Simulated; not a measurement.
# Pb2Pt2, r2SCAN0: a self-consistent calculation at fixed positions

Program: an electronic-structure code (development build), plane waves with its own PAW datasets. The cell matches entry 1539479 of the Crystallography Open Database, at 1.042 times its volume per atom.

## Input

Lengths are in Å, energies in eV and positions fractional. Keys for the starting density, mixing and convergence are left out.

```yaml
crystal:
  lattice:
    - [4.31852427, 0.0, 0.0]
    - [-2.15926213, 3.73995353, 0.0]
    - [0.0, 0.0, 5.54514736]
  atoms:
    - { symbol: Pb, position: [0.0, 0.0, 0.0] }
    - { symbol: Pb, position: [0.0, 0.0, 0.5] }
    - { symbol: Pt, position: [0.3333, 0.6667, 0.25] }
    - { symbol: Pt, position: [0.6666, 0.3333, 0.75] }
kpoints:
  mp_grid: { grid: [3, 3, 2], shift: [0, 0, 0] }
magnetization:
  spin_polarized: false
scf:
  occupations: { method: methfessel_paxton, width: 0.0823 }
hamiltonian:
  pseudopotentials: { kind: paw }
  xc: r2scan0
basis:
  ecutwfc: 500
```

## Result

The hybrid ran on the mesh above. Its free energy and density were then corrected to a 5×5×3 mesh, by adding the change that an r2SCAN run showed between the two meshes.

- Free energy: -48902.0865 eV per cell, -12225.5216 eV per atom (its zero depends on the PAW datasets)
- Valence electrons: 64
- k-points at the start of the run: 8
- Spin: not polarised

Electrons near each atom are the smooth valence density's integral over a sphere (radii in Å: Pb 1.40, Pt 1.40). The spheres may overlap, only waves up to 11 Å⁻¹ are summed, and the values aren't ionic charges.

| Atom | Electrons |
|---|---|
| Pb 1 | 12.18 |
| Pb 2 | 12.18 |
| Pt 3 | 17.00 |
| Pt 4 | 17.00 |

Long-wave Fourier components of the smooth valence density, as its integral over the cell times exp(-iG·r), in electrons:

| h k l | d, Å | Re | Im |
|---|---|---|---|
| 0 1 0 | 3.740 | 5.14 | 0.00 |
| 1 0 0 | 3.740 | 5.14 | 0.00 |
| 1 -1 0 | 3.740 | 5.14 | 0.00 |
| 0 1 1 | 3.101 | 19.5 | 0.00 |
| 0 1 -1 | 3.101 | -19.5 | 0.00 |
| 1 0 1 | 3.101 | -19.5 | -0.01 |
| 1 0 -1 | 3.101 | 19.5 | 0.01 |
| 1 -1 1 | 3.101 | 19.5 | 0.01 |
| 1 -1 -1 | 3.101 | -19.5 | -0.01 |
| 0 0 2 | 2.773 | -6.52 | 0.00 |
| 0 1 2 | 2.227 | 17.9 | 0.00 |
| 0 1 -2 | 2.227 | 17.9 | 0.00 |
| 1 0 2 | 2.227 | 17.9 | 0.00 |
| 1 0 -2 | 2.227 | 17.9 | 0.00 |

This state isn't known to be the ground state.
